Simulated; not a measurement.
# Se4K2Nb2, revPBE with spin-orbit coupling: a self-consistent calculation at fixed positions

Program: an electronic-structure code (development build), plane waves with its own PAW datasets. The cell is a known structure type with other elements put in, at an estimated volume. It was generated, and needn't be a real material.

## Input

Lengths are in Å, energies in eV and positions fractional. Keys for the starting density, mixing and convergence are left out.

```yaml
crystal:
  lattice:
    - [1.746487, 3.025, 0.0]
    - [-1.746487, 3.025, 0.0]
    - [0.0, 0.0, 16.937533]
  atoms:
    - { symbol: Se, position: [0.3333, 0.3334, 0.153] }
    - { symbol: Se, position: [0.6666, 0.6667, 0.653] }
    - { symbol: Se, position: [0.3333, 0.3334, 0.347] }
    - { symbol: Se, position: [0.6667, 0.6667, 0.847] }
    - { symbol: K, position: [0.0, 0.0, 0.0] }
    - { symbol: K, position: [0.0, 0.0, 0.5] }
    - { symbol: Nb, position: [0.0, 0.0, 0.25], spin: 1, spin_axis: [0.0, 0.0, 1.0] }
    - { symbol: Nb, position: [0.0, 0.0, 0.75], spin: 1, spin_axis: [0.0, 0.0, 1.0] }
kpoints:
  mp_grid: { grid: [6, 6, 1], shift: [0.0, 0.0, 0.5] }
magnetization:
  noncollinear: true
  spin_orbit: true
scf:
  occupations: { method: fermi_dirac }
hamiltonian:
  pseudopotentials: { kind: paw_fr }
  xc: revpbe
basis:
  ecutwfc: 420
```

## Result

- Free energy: -34099.6947 eV per cell, -4262.4618 eV per atom (its zero depends on the PAW datasets)
- Energy extrapolated to zero smearing: -34099.6925 eV per cell
- Valence electrons: 108
- k-points at the start of the run: 21
- Spin: spinor wavefunctions, with every site's spin moment under 0.01 μB

Electrons near each atom are the smooth valence density's integral over a sphere (radii in Å: Se 1.40, K 1.40, Nb 1.40). The spheres may overlap, only waves up to 11 Å⁻¹ are summed, and the values aren't ionic charges.

| Atom | Electrons |
|---|---|
| Se 1 | 15.24 |
| Se 2 | 15.24 |
| Se 3 | 15.24 |
| Se 4 | 15.24 |
| K 5 | 7.89 |
| K 6 | 7.89 |
| Nb 7 | 11.43 |
| Nb 8 | 11.43 |

Long-wave Fourier components of the smooth valence density, as its integral over the cell times exp(-iG·r), in electrons:

| h k l | d, Å | Re | Im |
|---|---|---|---|
| 0 0 2 | 8.469 | -28.4 | 0.00 |
| 0 0 4 | 4.234 | -9.03 | 0.00 |
| 0 1 0 | 3.025 | 1.93 | 0.01 |
| 1 0 0 | 3.025 | 1.94 | 0.00 |
| 1 1 0 | 3.025 | 1.94 | 0.00 |
| 0 1 1 | 2.978 | -30.8 | 0.01 |
| 0 1 -1 | 2.978 | 30.8 | -0.01 |
| 1 0 1 | 2.978 | -30.8 | 0.00 |
| 1 0 -1 | 2.978 | 30.8 | 0.01 |
| 1 1 1 | 2.978 | 30.8 | 0.00 |
| 1 1 -1 | 2.978 | -30.8 | 0.01 |
| 0 1 2 | 2.849 | 4.17 | 0.00 |
| 0 1 -2 | 2.849 | 4.17 | 0.00 |
| 1 0 2 | 2.849 | 4.16 | 0.01 |

This state isn't known to be the ground state.
